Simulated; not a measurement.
# Pb2Bi2Cl2O4, a composed functional: a self-consistent calculation at fixed positions

Program: an electronic-structure code (development build), plane waves with its own PAW datasets. The cell matches entry 9012425 of the Crystallography Open Database, at 1.032 times its volume per atom.

## Input

Lengths are in Å, energies in eV and positions fractional. Keys for the starting density, mixing and convergence are left out.

```yaml
crystal:
  lattice:
    - [-5.687269, 0.0, 0.0]
    - [0.0, -5.634712, 0.0]
    - [2.843635, 0.0, 6.27904]
  atoms:
    - { symbol: Pb, position: [0.385, 0.75, 0.77] }
    - { symbol: Pb, position: [0.615, 0.25, 0.23] }
    - { symbol: Bi, position: [0.09, 0.75, 0.18] }
    - { symbol: Bi, position: [0.91, 0.25, 0.82] }
    - { symbol: Cl, position: [0.75, 0.75, 0.5] }
    - { symbol: Cl, position: [0.25, 0.25, 0.5] }
    - { symbol: O, position: [0.75, 0.0, 0.0] }
    - { symbol: O, position: [0.25, 0.5, 0.0] }
    - { symbol: O, position: [0.25, 0.0, 0.0] }
    - { symbol: O, position: [0.75, 0.5, 0.0] }
kpoints:
  mp_grid: { grid: [4, 3, 3], shift: [0.5, 0.0, 0.0] }
magnetization:
  spin_polarized: false
scf:
  occupations: { method: fermi_dirac }
  lower_state_search: "off"
hamiltonian:
  pseudopotentials: { kind: paw }
  xc: { exchange: { rpbe: 0.68, rpw86: 0.32 }, correlation: pbe }
basis:
  ecutwfc: 420
```

## Result

- Free energy: -53214.9014 eV per cell, -5321.4901 eV per atom (its zero depends on the PAW datasets)
- Energy extrapolated to zero smearing: -53214.9014 eV per cell
- Valence electrons: 96
- k-points at the start of the run: 12
- Spin: not polarised

Electrons near each atom are the smooth valence density's integral over a sphere (radii in Å: Pb 1.40, Bi 1.40, Cl 1.28, O 0.95). The spheres may overlap, only waves up to 11 Å⁻¹ are summed, and the values aren't ionic charges.

| Atom | Electrons |
|---|---|
| Pb 1 | 11.82 |
| Pb 2 | 11.82 |
| Bi 3 | 12.64 |
| Bi 4 | 12.64 |
| Cl 5 | 6.20 |
| Cl 6 | 6.20 |
| O 7 | 5.61 |
| O 8 | 5.61 |
| O 9 | 5.61 |
| O 10 | 5.61 |

Long-wave Fourier components of the smooth valence density, as its integral over the cell times exp(-iG·r), in electrons:

| h k l | d, Å | Re | Im |
|---|---|---|---|
| 0 0 1 | 6.279 | 24.1 | 0.00 |
| 1 0 0 | 5.181 | 3.15 | 0.00 |
| 1 0 -1 | 5.181 | 3.15 | 0.00 |
| 0 1 1 | 4.194 | -0.71 | 0.00 |
| 0 1 -1 | 4.194 | 0.71 | 0.00 |
| 1 1 0 | 3.814 | 13.2 | 0.00 |
| 1 1 -1 | 3.814 | -13.2 | 0.00 |
| 1 -1 0 | 3.814 | -13.2 | 0.00 |
| 1 -1 -1 | 3.814 | 13.2 | 0.00 |
| 1 0 1 | 3.371 | 7.14 | 0.00 |
| 1 0 -2 | 3.371 | 7.14 | 0.00 |
| 0 0 2 | 3.139 | 0.52 | 0.00 |
| 1 1 1 | 2.893 | 33.5 | 0.00 |
| 1 1 -2 | 2.893 | -33.5 | 0.00 |

This state isn't known to be the ground state.
